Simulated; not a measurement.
# In2SbSe4, a composed functional: a self-consistent calculation at fixed positions

Program: an electronic-structure code (development build), plane waves with its own PAW datasets. The cell is a known structure type with other elements put in, then strained and with its atoms displaced. It was generated, and needn't be a real material.

## Input

Lengths are in Å, energies in eV and positions fractional. Keys for the starting density, mixing and convergence are left out.

```yaml
crystal:
  lattice:
    - [0.221026, 6.008362, 0.165157]
    - [6.237185, 0.221026, 0.121471]
    - [3.114827, 2.959317, -5.55993]
  atoms:
    - { symbol: In, position: [0.727205, 0.281278, 0.498318] }
    - { symbol: Sb, position: [0.004702, 0.024315, 0.996785] }
    - { symbol: Se, position: [0.410258, 0.395478, 0.737176] }
    - { symbol: Se, position: [0.574799, 0.075413, 0.310455] }
    - { symbol: Se, position: [0.862221, 0.850844, 0.726394] }
    - { symbol: Se, position: [0.128467, 0.564463, 0.311836] }
    - { symbol: In, position: [0.481136, 0.52082, 0.014634] }
kpoints:
  mp_grid: { grid: [4, 3, 3], shift: [0.5, 0.5, 0.0] }
magnetization:
  spin_polarized: false
scf:
  occupations: { method: fermi_dirac }
  lower_state_search: "off"
hamiltonian:
  pseudopotentials: { kind: paw }
  xc: { exchange: r2scan, correlation: pbe }
basis:
  ecutwfc: 500
```

## Result

- Free energy: -39633.4914 eV per cell, -5661.9273 eV per atom (its zero depends on the PAW datasets)
- Energy extrapolated to zero smearing: -39633.4408 eV per cell
- Valence electrons: 105
- k-points at the start of the run: 18
- Spin: not polarised

Electrons near each atom are the smooth valence density's integral over a sphere (radii in Å: In 1.40, Sb 1.40, Se 1.40). The spheres may overlap, only waves up to 11 Å⁻¹ are summed, and the values aren't ionic charges.

| Atom | Electrons |
|---|---|
| In 1 | 11.59 |
| Sb 2 | 12.83 |
| Se 3 | 15.28 |
| Se 4 | 14.99 |
| Se 5 | 14.99 |
| Se 6 | 15.13 |
| In 7 | 11.50 |

Long-wave Fourier components of the smooth valence density, as its integral over the cell times exp(-iG·r), in electrons:

| h k l | d, Å | Re | Im |
|---|---|---|---|
| 0 0 1 | 5.694 | -1.52 | 1.14 |
| 0 1 0 | 5.546 | -3.64 | -9.05 |
| 1 0 0 | 5.420 | -5.27 | 8.21 |
| 0 1 1 | 5.378 | 0.28 | 7.77 |
| 1 0 1 | 5.190 | -2.77 | -10.3 |
| 1 1 1 | 4.476 | 12.1 | -0.97 |
| 1 -1 0 | 4.171 | 12.0 | 3.42 |
| 1 1 0 | 3.637 | 17.3 | 42.3 |
| 1 1 2 | 3.412 | 23.4 | -47.5 |
| 1 -1 -1 | 3.384 | 24.9 | -39.3 |
| 1 -1 1 | 3.345 | 36.9 | 47.7 |
| 0 1 -1 | 3.294 | 5.73 | 8.05 |
| 1 0 -1 | 3.285 | 8.55 | -9.44 |
| 0 1 2 | 3.189 | 4.92 | -8.37 |

This state isn't known to be the ground state.
